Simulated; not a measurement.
# Hg2B2Pr6, r2SCAN: a self-consistent calculation at fixed positions

Program: an electronic-structure code (development build), plane waves with its own PAW datasets. The cell is a known structure type with other elements put in, at an estimated volume. It was generated, and needn't be a real material.

## Input

Lengths are in Å, energies in eV and positions fractional. Keys for the starting density, mixing and convergence are left out.

```yaml
crystal:
  lattice:
    - [9.94032884, 0.0, 0.0]
    - [0.0, 4.97016442, 0.0]
    - [0.0, 0.0, 4.97016442]
  atoms:
    - { symbol: Hg, position: [0.0, 0.0, 0.0] }
    - { symbol: Hg, position: [0.5, 0.0, 0.0] }
    - { symbol: B, position: [0.25, 0.5, 0.5] }
    - { symbol: B, position: [0.75, 0.5, 0.5] }
    - { symbol: Pr, position: [0.0, 0.5, 0.5], spin: 2.0 }
    - { symbol: Pr, position: [0.5, 0.5, 0.5], spin: -2.0 }
    - { symbol: Pr, position: [0.25, 0.0, 0.5], spin: 2.0 }
    - { symbol: Pr, position: [0.75, 0.0, 0.5], spin: -2.0 }
    - { symbol: Pr, position: [0.25, 0.5, 0.0], spin: 2.0 }
    - { symbol: Pr, position: [0.75, 0.5, 0.0], spin: -2.0 }
kpoints:
  mp_grid: { grid: [2, 4, 4], shift: [0.5, 0.5, 0.5] }
magnetization:
  spin_polarized: true
scf:
  occupations: { method: cold, width: 0.0521 }
hamiltonian:
  pseudopotentials: { kind: paw }
  xc: r2scan
basis:
  ecutwfc: 500
```

## Result

- Free energy: -69661.4464 eV per cell, -6966.1446 eV per atom (its zero depends on the PAW datasets)
- Energy extrapolated to zero smearing: -69661.4488 eV per cell
- Valence electrons: 124
- k-points at the start of the run: 16 (the crystal's symmetry wasn't imposed)
- Spin: collinear
- Total spin moment of the cell: about 0.2 μB

Electrons near each atom are the smooth valence density's integral over a sphere (radii in Å: Hg 1.40, B 1.15, Pr 1.40). The spheres may overlap, only waves up to 11 Å⁻¹ are summed, and the values aren't ionic charges. The spin moments are the program's own, from other spheres that don't overlap.

| Atom | Electrons | Spin moment, μB |
|---|---|---|
| Hg 1 | 18.64 | 0.14 |
| Hg 2 | 18.64 | -0.05 |
| B 3 | 3.03 | 0.06 |
| B 4 | 3.03 | -0.06 |
| Pr 5 | 10.60 | 2.07 |
| Pr 6 | 10.60 | -2.06 |
| Pr 7 | 10.59 | 2.06 |
| Pr 8 | 10.59 | -2.05 |
| Pr 9 | 10.59 | 2.06 |
| Pr 10 | 10.59 | -2.05 |

Long-wave Fourier components of the smooth valence density, as its integral over the cell times exp(-iG·r), in electrons:

| h k l | d, Å | Re | Im |
|---|---|---|---|
| 0 0 1 | 4.970 | 10.0 | 0.00 |
| 0 1 0 | 4.970 | 10.0 | 0.00 |
| 2 0 0 | 4.970 | 10.0 | 0.02 |
| 0 1 1 | 3.514 | 18.4 | -0.01 |
| 0 1 -1 | 3.514 | 18.3 | 0.00 |
| 2 0 1 | 3.514 | 18.4 | -0.02 |
| 2 0 -1 | 3.514 | 18.4 | -0.02 |
| 2 1 0 | 3.514 | 18.4 | -0.02 |
| 2 -1 0 | 3.514 | 18.4 | -0.02 |
| 1 1 1 | 3.313 | 0.00 | -0.02 |
| 1 -1 1 | 3.313 | -0.02 | 0.00 |
| 3 0 0 | 3.313 | 0.03 | 0.02 |
| 2 1 1 | 2.869 | 52.8 | 0.02 |
| 2 1 -1 | 2.869 | 52.7 | 0.01 |

This state isn't known to be the ground state. An open f shell has many self-consistent states, and a run often ends in a higher one.
